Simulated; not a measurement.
# Sr2MoFeO6, PBE: a self-consistent calculation at fixed positions

Program: an electronic-structure code (development build), plane waves with its own PAW datasets. The cell matches entry 1526639 of the Crystallography Open Database, at 1.021 times its volume per atom.

## Input

Lengths are in Å, energies in eV and positions fractional. Keys for the starting density, mixing and convergence are left out.

```yaml
crystal:
  lattice:
    - [0.0, 5.610987, 0.0]
    - [5.610987, 0.0, 0.0]
    - [2.805493, 2.805493, -3.980872]
  atoms:
    - { symbol: Sr, position: [0.75, 0.25, 0.5] }
    - { symbol: Sr, position: [0.25, 0.75, 0.5] }
    - { symbol: Mo, position: [0.5, 0.5, 0.0] }
    - { symbol: Fe, position: [0.0, 0.0, 0.0] }
    - { symbol: O, position: [0.235, 0.235, 0.53] }
    - { symbol: O, position: [0.765, 0.765, 0.47] }
    - { symbol: O, position: [0.248, 0.248, 0.0] }
    - { symbol: O, position: [0.248, 0.752, 0.0] }
    - { symbol: O, position: [0.752, 0.752, 0.0] }
    - { symbol: O, position: [0.752, 0.248, 0.0] }
kpoints:
  mp_grid: { grid: [4, 4, 5], shift: [0.5, 0.5, 0.0] }
magnetization:
  spin_polarized: false
scf:
  occupations: { method: fermi_dirac }
  lower_state_search: "off"
hamiltonian:
  pseudopotentials: { kind: paw }
  xc: pbe
basis:
  ecutwfc: 420
```

## Result

- Free energy: -19936.6710 eV per cell, -1993.6671 eV per atom (its zero depends on the PAW datasets)
- Energy extrapolated to zero smearing: -19936.6232 eV per cell
- Valence electrons: 86
- k-points at the start of the run: 26
- Spin: not polarised

Electrons near each atom are the smooth valence density's integral over a sphere (radii in Å: Sr 1.40, Mo 1.40, Fe 1.40, O 0.95). The spheres may overlap, only waves up to 11 Å⁻¹ are summed, and the values aren't ionic charges.

| Atom | Electrons |
|---|---|
| Sr 1 | 8.02 |
| Sr 2 | 8.02 |
| Mo 3 | 12.99 |
| Fe 4 | 16.73 |
| O 5 | 5.67 |
| O 6 | 5.67 |
| O 7 | 5.68 |
| O 8 | 5.68 |
| O 9 | 5.68 |
| O 10 | 5.68 |

Long-wave Fourier components of the smooth valence density, as its integral over the cell times exp(-iG·r), in electrons:

| h k l | d, Å | Re | Im |
|---|---|---|---|
| 0 1 0 | 4.587 | 4.44 | 0.00 |
| 1 0 0 | 4.587 | 4.44 | 0.00 |
| 0 1 1 | 4.587 | 4.44 | 0.00 |
| 1 0 1 | 4.587 | 4.44 | 0.00 |
| 0 0 1 | 3.981 | 20.5 | 0.00 |
| 1 1 1 | 3.968 | 20.4 | 0.00 |
| 1 -1 0 | 3.968 | 20.4 | 0.00 |
| 1 1 0 | 2.810 | 18.0 | 0.00 |
| 1 -1 1 | 2.810 | 18.0 | 0.00 |
| 1 -1 -1 | 2.810 | 18.0 | 0.00 |
| 1 1 2 | 2.810 | 18.0 | 0.00 |
| 0 2 1 | 2.805 | 17.8 | 0.00 |
| 2 0 1 | 2.805 | 17.8 | 0.00 |
| 0 1 -1 | 2.399 | 2.11 | 0.00 |

This state isn't known to be the ground state.
